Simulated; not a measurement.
# Ir4PdK2, PBE: a self-consistent calculation at fixed positions

Program: an electronic-structure code (development build), plane waves with its own PAW datasets. The cell is a known structure type with other elements put in, at an estimated volume. It was generated, and needn't be a real material.

## Input

Lengths are in Å, energies in eV and positions fractional. Keys for the starting density, mixing and convergence are left out.

```yaml
crystal:
  lattice:
    - [6.590726, 0.0, 0.0]
    - [0.0, 6.590726, 0.0]
    - [0.0, 0.0, 3.8331]
  atoms:
    - { symbol: Ir, position: [0.23323, 0.23323, 0.0] }
    - { symbol: Ir, position: [0.76677, 0.23323, 0.0] }
    - { symbol: Ir, position: [0.76677, 0.76677, 0.0] }
    - { symbol: Ir, position: [0.23323, 0.76677, 0.0] }
    - { symbol: Pd, position: [0.0, 0.0, 0.0] }
    - { symbol: K, position: [0.5, 0.0, 0.5] }
    - { symbol: K, position: [0.0, 0.5, 0.5] }
kpoints:
  mp_grid: { grid: [3, 3, 5], shift: [0.5, 0.5, 0.0] }
magnetization:
  spin_polarized: false
scf:
  occupations: { method: methfessel_paxton, width: 0.0204 }
  lower_state_search: "off"
hamiltonian:
  pseudopotentials: { kind: paw }
  xc: pbe
basis:
  ecutwfc: 420
```

## Result

- Free energy: -57771.9615 eV per cell, -8253.1374 eV per atom (its zero depends on the PAW datasets)
- Energy extrapolated to zero smearing: -57771.9618 eV per cell
- Valence electrons: 104
- k-points at the start of the run: 9
- Spin: not polarised

Electrons near each atom are the smooth valence density's integral over a sphere (radii in Å: Ir 1.40, Pd 1.40, K 1.40). The spheres may overlap, only waves up to 11 Å⁻¹ are summed, and the values aren't ionic charges.

| Atom | Electrons |
|---|---|
| Ir 1 | 15.92 |
| Ir 2 | 15.92 |
| Ir 3 | 15.92 |
| Ir 4 | 15.92 |
| Pd 5 | 18.78 |
| K 6 | 8.07 |
| K 7 | 8.07 |

Long-wave Fourier components of the smooth valence density, as its integral over the cell times exp(-iG·r), in electrons:

| h k l | d, Å | Re | Im |
|---|---|---|---|
| 0 1 0 | 6.591 | 22.6 | 0.00 |
| 1 0 0 | 6.591 | 22.6 | 0.00 |
| 1 1 0 | 4.660 | 1.66 | 0.00 |
| 1 -1 0 | 4.660 | 1.66 | 0.00 |
| 0 0 1 | 3.833 | 49.4 | 0.00 |
| 0 1 1 | 3.313 | 17.0 | 0.00 |
| 0 1 -1 | 3.313 | 17.0 | 0.00 |
| 1 0 1 | 3.313 | 17.0 | 0.00 |
| 1 0 -1 | 3.313 | 17.0 | 0.00 |
| 0 2 0 | 3.295 | -19.0 | 0.00 |
| 2 0 0 | 3.295 | -19.0 | 0.00 |
| 1 1 1 | 2.960 | 21.7 | 0.00 |
| 1 1 -1 | 2.960 | 21.7 | 0.00 |
| 1 -1 1 | 2.960 | 21.7 | 0.00 |

This state isn't known to be the ground state.
